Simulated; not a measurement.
# Ho2S2, PBE: a self-consistent calculation at fixed positions

Program: an electronic-structure code (development build), plane waves with its own PAW datasets. The cell is disordered. It was generated, and needn't be a real material.

## Input

Lengths are in Å, energies in eV and positions fractional. Keys for the starting density, mixing and convergence are left out.

```yaml
crystal:
  lattice:
    - [5.21607, 0.211271, 2.412618]
    - [-0.669594, 4.854951, -0.456575]
    - [-0.648217, -0.154383, 3.169479]
  atoms:
    - { symbol: Ho, position: [0.449279, 0.792125, 0.503231] }
    - { symbol: Ho, position: [0.741947, 0.301131, 0.951296] }
    - { symbol: S, position: [0.11543, 0.185721, 0.281155] }
    - { symbol: S, position: [0.052932, 0.731814, 0.158139] }
kpoints:
  mp_grid: { grid: [3, 4, 6], shift: [0.0, 0.5, 0.5] }
magnetization:
  spin_polarized: false
scf:
  occupations: { method: fermi_dirac }
  lower_state_search: "off"
hamiltonian:
  pseudopotentials: { kind: paw }
  xc: pbe
basis:
  ecutwfc: 420
```

## Result

- Free energy: -24440.1307 eV per cell, -6110.0327 eV per atom (its zero depends on the PAW datasets)
- Energy extrapolated to zero smearing: -24439.5187 eV per cell
- Valence electrons: 54
- k-points at the start of the run: 36
- Spin: not polarised

Electrons near each atom are the smooth valence density's integral over a sphere (radii in Å: Ho 1.40, S 1.32). The spheres may overlap, only waves up to 11 Å⁻¹ are summed, and the values aren't ionic charges.

| Atom | Electrons |
|---|---|
| Ho 1 | 19.08 |
| Ho 2 | 19.11 |
| S 3 | 5.36 |
| S 4 | 5.42 |

Long-wave Fourier components of the smooth valence density, as its integral over the cell times exp(-iG·r), in electrons:

| h k l | d, Å | Re | Im |
|---|---|---|---|
| 1 0 0 | 5.570 | -9.98 | 7.65 |
| 0 1 0 | 4.865 | 0.26 | 0.59 |
| 1 -1 0 | 3.870 | -21.7 | 5.71 |
| 1 1 0 | 3.488 | 14.8 | -18.8 |
| 0 0 1 | 3.143 | 0.36 | -0.53 |
| 1 0 1 | 3.032 | 6.87 | 12.7 |
| 2 0 0 | 2.785 | -0.38 | 2.71 |
| 1 -1 1 | 2.750 | -4.76 | -21.1 |
| 0 1 -1 | 2.748 | -10.8 | -20.5 |
| 0 1 1 | 2.543 | -3.99 | -22.7 |
| 2 -1 0 | 2.534 | 14.8 | -20.2 |
| 1 0 -1 | 2.514 | 16.5 | 18.0 |
| 0 2 0 | 2.433 | -22.4 | 11.1 |
| 1 1 1 | 2.427 | 11.2 | 13.3 |

This state isn't known to be the ground state.
